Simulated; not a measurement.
# S2Ce2F2Ag5Zn5, PBE: a self-consistent calculation at fixed positions

Program: an electronic-structure code (development build), plane waves with its own PAW datasets. The cell is a stack of two films. It was generated, and needn't be a real material.

## Input

Lengths are in Å, energies in eV and positions fractional. Keys for the starting density, mixing and convergence are left out.

```yaml
crystal:
  lattice:
    - [4.24914, 0.001082, 0.00492]
    - [0.000915, 3.561465, -0.000318]
    - [0.020744, -0.001583, 17.795096]
  atoms:
    - { symbol: S, position: [0.947986, 0.305941, 0.057627] }
    - { symbol: S, position: [0.388043, 0.843574, 0.36343] }
    - { symbol: Ce, position: [0.932885, 0.325006, 0.297332] }
    - { symbol: Ce, position: [0.425182, 0.81158, 0.108994] }
    - { symbol: F, position: [0.443805, 0.334593, 0.198468] }
    - { symbol: F, position: [0.931511, 0.837741, 0.200331] }
    - { symbol: Ag, position: [0.898134, 0.20405, 0.481011] }
    - { symbol: Ag, position: [0.417361, 0.186287, 0.588092] }
    - { symbol: Ag, position: [0.873094, 0.217455, 0.718225] }
    - { symbol: Ag, position: [0.348517, 0.227002, 0.830476] }
    - { symbol: Ag, position: [0.909955, 0.217321, 0.94101] }
    - { symbol: Zn, position: [0.417081, 0.694656, 0.47917] }
    - { symbol: Zn, position: [0.881396, 0.693525, 0.581578] }
    - { symbol: Zn, position: [0.366758, 0.712589, 0.711619] }
    - { symbol: Zn, position: [0.901456, 0.724879, 0.828916] }
    - { symbol: Zn, position: [0.403561, 0.693161, 0.934452] }
kpoints:
  mp_grid: { grid: [4, 5, 1], shift: [0.0, 0.0, 0.0] }
magnetization:
  spin_polarized: false
scf:
  occupations: { method: fermi_dirac }
  lower_state_search: "off"
hamiltonian:
  pseudopotentials: { kind: paw }
  xc: pbe
basis:
  ecutwfc: 420
```

## Result

- Free energy: -71127.9964 eV per cell, -4445.4998 eV per atom (its zero depends on the PAW datasets)
- Energy extrapolated to zero smearing: -71127.6728 eV per cell
- Valence electrons: 205
- k-points at the start of the run: 11
- Spin: not polarised

Electrons near each atom are the smooth valence density's integral over a sphere (radii in Å: S 1.32, Ce 1.40, F 0.96, Ag 1.40, Zn 1.40). The spheres may overlap, only waves up to 11 Å⁻¹ are summed, and the values aren't ionic charges.

| Atom | Electrons |
|---|---|
| S 1 | 5.68 |
| S 2 | 5.48 |
| Ce 3 | 9.29 |
| Ce 4 | 9.34 |
| F 5 | 6.72 |
| F 6 | 6.71 |
| Ag 7 | 18.23 |
| Ag 8 | 18.20 |
| Ag 9 | 18.13 |
| Ag 10 | 18.29 |
| Ag 11 | 18.48 |
| Zn 12 | 11.59 |
| Zn 13 | 11.36 |
| Zn 14 | 11.22 |
| Zn 15 | 11.39 |
| Zn 16 | 11.31 |

Long-wave Fourier components of the smooth valence density, as its integral over the cell times exp(-iG·r), in electrons:

| h k l | d, Å | Re | Im |
|---|---|---|---|
| 0 0 1 | 17.795 | -8.55 | 42.0 |
| 0 0 2 | 8.898 | 6.85 | 3.70 |
| 0 0 3 | 5.932 | -26.0 | 17.3 |
| 0 0 4 | 4.449 | 10.9 | 9.12 |
| 1 0 0 | 4.249 | 6.49 | 1.60 |
| 1 0 1 | 4.135 | 5.82 | -5.13 |
| 1 0 -1 | 4.131 | 1.20 | -5.01 |
| 1 0 2 | 3.838 | 0.92 | 15.0 |
| 1 0 -2 | 3.831 | -3.46 | -6.74 |
| 0 1 0 | 3.562 | 4.49 | -24.3 |
| 0 0 5 | 3.559 | -12.5 | 11.7 |
| 0 1 -1 | 3.492 | -14.5 | 0.19 |
| 0 1 1 | 3.492 | 9.36 | 4.63 |
| 1 0 3 | 3.458 | 5.12 | 5.60 |

This state isn't known to be the ground state.
